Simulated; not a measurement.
# Na2F12P2, r2SCAN: a self-consistent calculation at fixed positions

Program: an electronic-structure code (development build), plane waves with its own PAW datasets. The cell is a slab in vacuum. It was generated, and needn't be a real material.

## Input

Lengths are in Å, energies in eV and positions fractional. Keys for the starting density, mixing and convergence are left out.

```yaml
crystal:
  lattice:
    - [5.345647, 0.0, 0.0]
    - [-2.674929, -4.87642, 0.0]
    - [0.0, 0.0, 19.707823]
  atoms:
    - { symbol: Na, position: [0.331394, 0.613063, 0.090925] }
    - { symbol: Na, position: [0.997686, 0.880495, 0.323982] }
    - { symbol: F, position: [0.975351, 0.406434, 0.160815] }
    - { symbol: F, position: [0.584915, 0.679479, 0.395696] }
    - { symbol: F, position: [0.173618, 0.811979, 0.02386] }
    - { symbol: F, position: [0.790621, 0.11656, 0.252581] }
    - { symbol: F, position: [0.753747, 0.82379, 0.024773] }
    - { symbol: F, position: [0.396271, 0.101845, 0.255885] }
    - { symbol: F, position: [0.551692, 0.40758, 0.159622] }
    - { symbol: F, position: [0.151558, 0.663017, 0.393666] }
    - { symbol: F, position: [0.15672, 0.22132, 0.020709] }
    - { symbol: F, position: [0.808056, 0.536939, 0.252565] }
    - { symbol: F, position: [0.535568, 0.006356, 0.15804] }
    - { symbol: F, position: [0.180193, 0.26503, 0.389306] }
    - { symbol: P, position: [0.687104, 0.26924, 0.205193] }
    - { symbol: P, position: [0.292977, 0.531086, 0.435396] }
kpoints:
  mp_grid: { grid: [4, 4, 1], shift: [0.0, 0.5, 0.0] }
magnetization:
  spin_polarized: false
scf:
  occupations: { method: methfessel_paxton, width: 0.0174 }
  lower_state_search: "off"
hamiltonian:
  pseudopotentials: { kind: paw }
  xc: r2scan
basis:
  ecutwfc: 500
```

## Result

- Free energy: -14211.4912 eV per cell, -888.2182 eV per atom (its zero depends on the PAW datasets)
- Energy extrapolated to zero smearing: -14211.4912 eV per cell
- Valence electrons: 112
- k-points at the start of the run: 8
- Spin: not polarised

Electrons near each atom are the smooth valence density's integral over a sphere (radii in Å: Na 1.40, F 0.96, P 1.39). The spheres may overlap, only waves up to 11 Å⁻¹ are summed, and the values aren't ionic charges.

| Atom | Electrons |
|---|---|
| Na 1 | 8.39 |
| Na 2 | 8.32 |
| F 3 | 6.86 |
| F 4 | 6.86 |
| F 5 | 6.44 |
| F 6 | 6.94 |
| F 7 | 6.40 |
| F 8 | 6.84 |
| F 9 | 6.89 |
| F 10 | 6.90 |
| F 11 | 6.41 |
| F 12 | 6.89 |
| F 13 | 6.89 |
| F 14 | 6.85 |
| P 15 | 11.47 |
| P 16 | 8.19 |

Long-wave Fourier components of the smooth valence density, as its integral over the cell times exp(-iG·r), in electrons:

| h k l | d, Å | Re | Im |
|---|---|---|---|
| 0 0 1 | 19.708 | 16.0 | -73.7 |
| 0 0 2 | 9.854 | -7.09 | -3.79 |
| 0 0 3 | 6.569 | 11.3 | -16.5 |
| 0 0 4 | 4.927 | -0.32 | 3.10 |
| 0 1 0 | 4.876 | -4.32 | 4.15 |
| 0 1 1 | 4.734 | 0.28 | 0.81 |
| 0 1 -1 | 4.734 | 8.63 | -4.50 |
| 1 -1 0 | 4.689 | 0.16 | 2.58 |
| 1 0 0 | 4.687 | 2.37 | -6.44 |
| 1 -1 1 | 4.561 | -9.49 | 6.96 |
| 1 -1 -1 | 4.561 | -0.38 | -5.94 |
| 1 0 1 | 4.560 | 0.94 | 2.40 |
| 1 0 -1 | 4.560 | -7.67 | 0.20 |
| 0 1 2 | 4.370 | -14.6 | 21.2 |

This state isn't known to be the ground state.
